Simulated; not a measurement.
# S4Na2, PBEsol: a self-consistent calculation at fixed positions

Program: an electronic-structure code (development build), plane waves with its own PAW datasets. The cell is a known structure type with other elements put in, then strained and with its atoms displaced. It was generated, and needn't be a real material.

## Input

Lengths are in Å, energies in eV and positions fractional. Keys for the starting density, mixing and convergence are left out.

```yaml
crystal:
  lattice:
    - [0.06089, 4.006685, 3.88687]
    - [3.859456, 0.068461, 3.879299]
    - [3.869037, 4.008695, 0.05888]
  atoms:
    - { symbol: S, position: [0.499066, 0.50125, 0.506805] }
    - { symbol: S, position: [0.992107, 0.510582, 0.496119] }
    - { symbol: S, position: [0.487835, 0.502622, 0.005427] }
    - { symbol: S, position: [0.501168, 0.011106, 0.492617] }
    - { symbol: Na, position: [0.129685, 0.113831, 0.122491] }
    - { symbol: Na, position: [0.874175, 0.865492, 0.869546] }
kpoints:
  mp_grid: { grid: [4, 4, 4], shift: [0.0, 0.0, 0.0] }
magnetization:
  spin_polarized: false
scf:
  occupations: { method: fermi_dirac }
  lower_state_search: "off"
hamiltonian:
  pseudopotentials: { kind: paw }
  xc: pbesol
basis:
  ecutwfc: 420
```

## Result

- Free energy: -6491.5119 eV per cell, -1081.9187 eV per atom (its zero depends on the PAW datasets)
- Energy extrapolated to zero smearing: -6491.4224 eV per cell
- Valence electrons: 42
- k-points at the start of the run: 36
- Spin: not polarised

Electrons near each atom are the smooth valence density's integral over a sphere (radii in Å: S 1.32, Na 1.40). The spheres may overlap, only waves up to 11 Å⁻¹ are summed, and the values aren't ionic charges.

| Atom | Electrons |
|---|---|
| S 1 | 5.07 |
| S 2 | 5.07 |
| S 3 | 5.07 |
| S 4 | 5.07 |
| Na 5 | 8.18 |
| Na 6 | 8.18 |

Long-wave Fourier components of the smooth valence density, as its integral over the cell times exp(-iG·r), in electrons:

| h k l | d, Å | Re | Im |
|---|---|---|---|
| 1 1 1 | 4.559 | -2.59 | -0.67 |
| 0 0 1 | 4.468 | 2.32 | 0.01 |
| 1 0 0 | 4.464 | 2.24 | -0.24 |
| 0 1 0 | 4.455 | 2.45 | 0.80 |
| 1 0 1 | 3.973 | -0.36 | -0.43 |
| 1 1 0 | 3.853 | -0.14 | 0.54 |
| 0 1 1 | 3.833 | -0.04 | -0.07 |
| 2 1 1 | 2.789 | -12.6 | -0.95 |
| 1 1 2 | 2.783 | -12.5 | -1.64 |
| 0 1 -1 | 2.743 | 12.5 | 0.62 |
| 1 2 1 | 2.735 | -12.3 | -2.06 |
| 1 -1 0 | 2.734 | 12.5 | -1.16 |
| 1 0 -1 | 2.700 | 12.3 | -0.78 |
| 2 1 2 | 2.407 | -11.2 | -0.82 |

This state isn't known to be the ground state.
